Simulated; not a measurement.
# SnAs2Co6K2, a composed functional: a self-consistent calculation at fixed positions

Program: an electronic-structure code (development build), plane waves with its own PAW datasets. The cell is a known structure type with other elements put in, at an estimated volume. It was generated, and needn't be a real material.

## Input

Lengths are in Å, energies in eV and positions fractional. Keys for the starting density, mixing and convergence are left out.

```yaml
crystal:
  lattice:
    - [3.088727, 5.34983, 0.0]
    - [-3.088727, 5.34983, 0.0]
    - [0.0, 0.0, 6.625335]
  atoms:
    - { symbol: Sn, position: [0.0, 0.0, 0.0] }
    - { symbol: As, position: [0.3333, 0.3334, 0.0665] }
    - { symbol: As, position: [0.6667, 0.6666, 0.9335] }
    - { symbol: Co, position: [0.1163, 0.2205, 0.2262] }
    - { symbol: Co, position: [0.6632, 0.1163, 0.2262] }
    - { symbol: Co, position: [0.2205, 0.6632, 0.2262] }
    - { symbol: Co, position: [0.8837, 0.7795, 0.7738] }
    - { symbol: Co, position: [0.3368, 0.8837, 0.7738] }
    - { symbol: Co, position: [0.7795, 0.3368, 0.7738] }
    - { symbol: K, position: [0.3333, 0.3334, 0.6033] }
    - { symbol: K, position: [0.6667, 0.6666, 0.3967] }
kpoints:
  mp_grid: { grid: [4, 4, 3], shift: [0.0, 0.0, 0.0] }
magnetization:
  spin_polarized: false
scf:
  occupations: { method: fermi_dirac }
  lower_state_search: "off"
hamiltonian:
  pseudopotentials: { kind: paw }
  xc: { exchange: r2scan, correlation: pbe }
basis:
  ecutwfc: 500
```

## Result

- Free energy: -49621.3730 eV per cell, -4511.0339 eV per atom (its zero depends on the PAW datasets)
- Energy extrapolated to zero smearing: -49621.1284 eV per cell
- Valence electrons: 164
- k-points at the start of the run: 26
- Spin: not polarised

Electrons near each atom are the smooth valence density's integral over a sphere (radii in Å: Sn 1.40, As 1.40, Co 1.39, K 1.40). The spheres may overlap, only waves up to 11 Å⁻¹ are summed, and the values aren't ionic charges.

| Atom | Electrons |
|---|---|
| Sn 1 | 12.84 |
| As 2 | 14.87 |
| As 3 | 14.87 |
| Co 4 | 16.72 |
| Co 5 | 16.72 |
| Co 6 | 16.72 |
| Co 7 | 16.72 |
| Co 8 | 16.72 |
| Co 9 | 16.72 |
| K 10 | 7.96 |
| K 11 | 7.96 |

Long-wave Fourier components of the smooth valence density, as its integral over the cell times exp(-iG·r), in electrons:

| h k l | d, Å | Re | Im |
|---|---|---|---|
| 0 0 1 | 6.625 | 39.2 | 0.00 |
| 0 1 0 | 5.350 | 3.87 | 0.00 |
| 1 0 0 | 5.350 | 3.89 | 0.00 |
| 1 1 0 | 5.350 | 3.89 | 0.00 |
| 0 1 1 | 4.162 | -18.3 | 0.00 |
| 0 1 -1 | 4.162 | 30.7 | 0.00 |
| 1 0 1 | 4.162 | -18.3 | 0.00 |
| 1 0 -1 | 4.162 | 30.7 | 0.00 |
| 1 1 1 | 4.162 | 30.7 | 0.00 |
| 1 1 -1 | 4.162 | -18.3 | 0.00 |
| 0 0 2 | 3.313 | -49.7 | 0.00 |
| 1 -1 0 | 3.089 | 11.1 | 0.00 |
| 1 2 0 | 3.089 | 11.1 | 0.00 |
| 2 1 0 | 3.089 | 11.1 | 0.00 |

This state isn't known to be the ground state.
